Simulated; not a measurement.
# NTlCa3, PBE: a self-consistent calculation at fixed positions

Program: an electronic-structure code (development build), plane waves with its own PAW datasets. The cell is a known structure type with other elements put in, at an estimated volume. It was generated, and needn't be a real material.

## Input

Lengths are in Å, energies in eV and positions fractional. Keys for the starting density, mixing and convergence are left out.

```yaml
crystal:
  lattice:
    - [4.952182, 0.0, 0.0]
    - [0.0, 4.952182, 0.0]
    - [0.0, 0.0, 4.952182]
  atoms:
    - { symbol: "N", position: [0.0, 0.0, 0.0] }
    - { symbol: Tl, position: [0.5, 0.5, 0.5] }
    - { symbol: Ca, position: [0.0, 0.5, 0.5] }
    - { symbol: Ca, position: [0.5, 0.0, 0.5] }
    - { symbol: Ca, position: [0.5, 0.5, 0.0] }
kpoints:
  mp_grid: { grid: [4, 4, 4], shift: [0.5, 0.5, 0.5] }
magnetization:
  spin_polarized: false
scf:
  occupations: { method: gaussian, width: 0.051 }
  lower_state_search: "off"
hamiltonian:
  pseudopotentials: { kind: paw }
  xc: pbe
basis:
  ecutwfc: 420
```

## Result

- Free energy: -17269.5565 eV per cell, -3453.9113 eV per atom (its zero depends on the PAW datasets)
- Energy extrapolated to zero smearing: -17269.5513 eV per cell
- Valence electrons: 48
- k-points at the start of the run: 4
- Spin: not polarised

Electrons near each atom are the smooth valence density's integral over a sphere (radii in Å: N 1.02, Tl 1.40, Ca 1.40). The spheres may overlap, only waves up to 11 Å⁻¹ are summed, and the values aren't ionic charges.

| Atom | Electrons |
|---|---|
| N 1 | 4.26 |
| Tl 2 | 12.19 |
| Ca 3 | 8.83 |
| Ca 4 | 8.83 |
| Ca 5 | 8.83 |

Long-wave Fourier components of the smooth valence density, as its integral over the cell times exp(-iG·r), in electrons:

| h k l | d, Å | Re | Im |
|---|---|---|---|
| 0 0 1 | 4.952 | -13.3 | 0.00 |
| 0 1 0 | 4.952 | -13.3 | 0.00 |
| 1 0 0 | 4.952 | -13.3 | 0.00 |
| 0 1 1 | 3.502 | 5.73 | 0.00 |
| 0 1 -1 | 3.502 | 5.73 | 0.00 |
| 1 0 1 | 3.502 | 5.73 | 0.00 |
| 1 0 -1 | 3.502 | 5.73 | 0.00 |
| 1 1 0 | 3.502 | 5.73 | 0.00 |
| 1 -1 0 | 3.502 | 5.73 | 0.00 |
| 1 1 1 | 2.859 | 12.9 | 0.00 |
| 1 1 -1 | 2.859 | 12.9 | 0.00 |
| 1 -1 1 | 2.859 | 12.9 | 0.00 |
| 1 -1 -1 | 2.859 | 12.9 | 0.00 |
| 0 0 2 | 2.476 | 22.1 | 0.00 |

This state isn't known to be the ground state.
